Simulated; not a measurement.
# CoCl2, PBE +U with spin-orbit coupling: a self-consistent calculation at fixed positions

Program: an electronic-structure code (development build), plane waves with its own PAW datasets. The cell is strained, with displaced atoms. It was generated, and needn't be a real material.

## Input

Lengths are in Å, energies in eV and positions fractional. Keys for the starting density, mixing and convergence are left out.

```yaml
crystal:
  lattice:
    - [1.046439, -3.163909, 0.111958]
    - [0.015268, 1.828899, -3.144221]
    - [6.283069, -0.012648, -0.038862]
  atoms:
    - { symbol: Co, position: [0.00761, 0.051811, 0.023297], spin: 3, spin_axis: [0.29163, 0.21162, 0.93283] }
    - { symbol: Cl, position: [0.536163, 0.745365, 0.745756] }
    - { symbol: Cl, position: [0.468148, 0.252462, 0.260861] }
kpoints:
  mp_grid: { grid: [7, 6, 3], shift: [0.5, 0.5, 0.0] }
magnetization:
  noncollinear: true
  spin_orbit: true
scf:
  occupations: { method: fermi_dirac }
hamiltonian:
  pseudopotentials: { kind: paw_fr }
  xc: pbe
  hubbard:
    projectors: all-electron-ortho-atomic
    sites: [{ species: Co, l: d, u_eff: 4.92 }]
basis:
  ecutwfc: 420
```

## Result

- Free energy: -7285.8528 eV per cell, -2428.6176 eV per atom (its zero depends on the PAW datasets)
- Energy extrapolated to zero smearing: -7285.8528 eV per cell
- Valence electrons: 31
- k-points at the start of the run: 126
- Spin: spinor wavefunctions
- Total spin moment of the cell: about (0.9, 2.2, 1.8) μB

Electrons near each atom are the smooth valence density's integral over a sphere (radii in Å: Co 1.39, Cl 1.28). The spheres may overlap, only waves up to 11 Å⁻¹ are summed, and the values aren't ionic charges. The spin moments are the program's own, under a smooth weight round each atom that overlaps its neighbours', so an atom can show some of a neighbour's spin and they needn't add up to the total.

| Atom | Electrons | Spin moment (x, y, z), μB |
|---|---|---|
| Co 1 | 16.01 | 0.78, 1.88, 1.58 |
| Cl 2 | 6.21 | 0.03, 0.08, 0.07 |
| Cl 3 | 6.28 | 0.04, 0.10, 0.08 |

Eigenvalues of the Hubbard occupation matrices (spin and orbital together):

- Co 1 3d: 0.03 0.12 0.14 0.99 0.99 1.00 1.00 1.00 1.00 1.00

Long-wave Fourier components of the smooth valence density, as its integral over the cell times exp(-iG·r), in electrons:

| h k l | d, Å | Re | Im |
|---|---|---|---|
| 0 0 1 | 5.836 | 14.6 | -2.17 |
| 0 1 0 | 3.073 | 11.7 | -4.02 |
| 0 1 1 | 2.983 | 4.02 | -5.57 |
| 1 -1 0 | 2.941 | 13.4 | 3.33 |
| 0 0 2 | 2.918 | 4.99 | -3.27 |
| 1 -1 1 | 2.883 | 5.57 | 1.87 |
| 1 0 1 | 2.866 | 10.8 | -2.30 |
| 1 0 0 | 2.674 | 5.99 | -0.49 |
| 0 1 -1 | 2.515 | 16.3 | -1.87 |
| 1 0 2 | 2.482 | 15.5 | -4.02 |
| 1 -1 -1 | 2.428 | 14.7 | 4.57 |
| 0 1 2 | 2.373 | 9.21 | -6.31 |
| 1 -1 2 | 2.333 | 9.99 | -0.10 |
| 1 0 -1 | 2.148 | 11.0 | 1.00 |

This state isn't known to be the ground state.
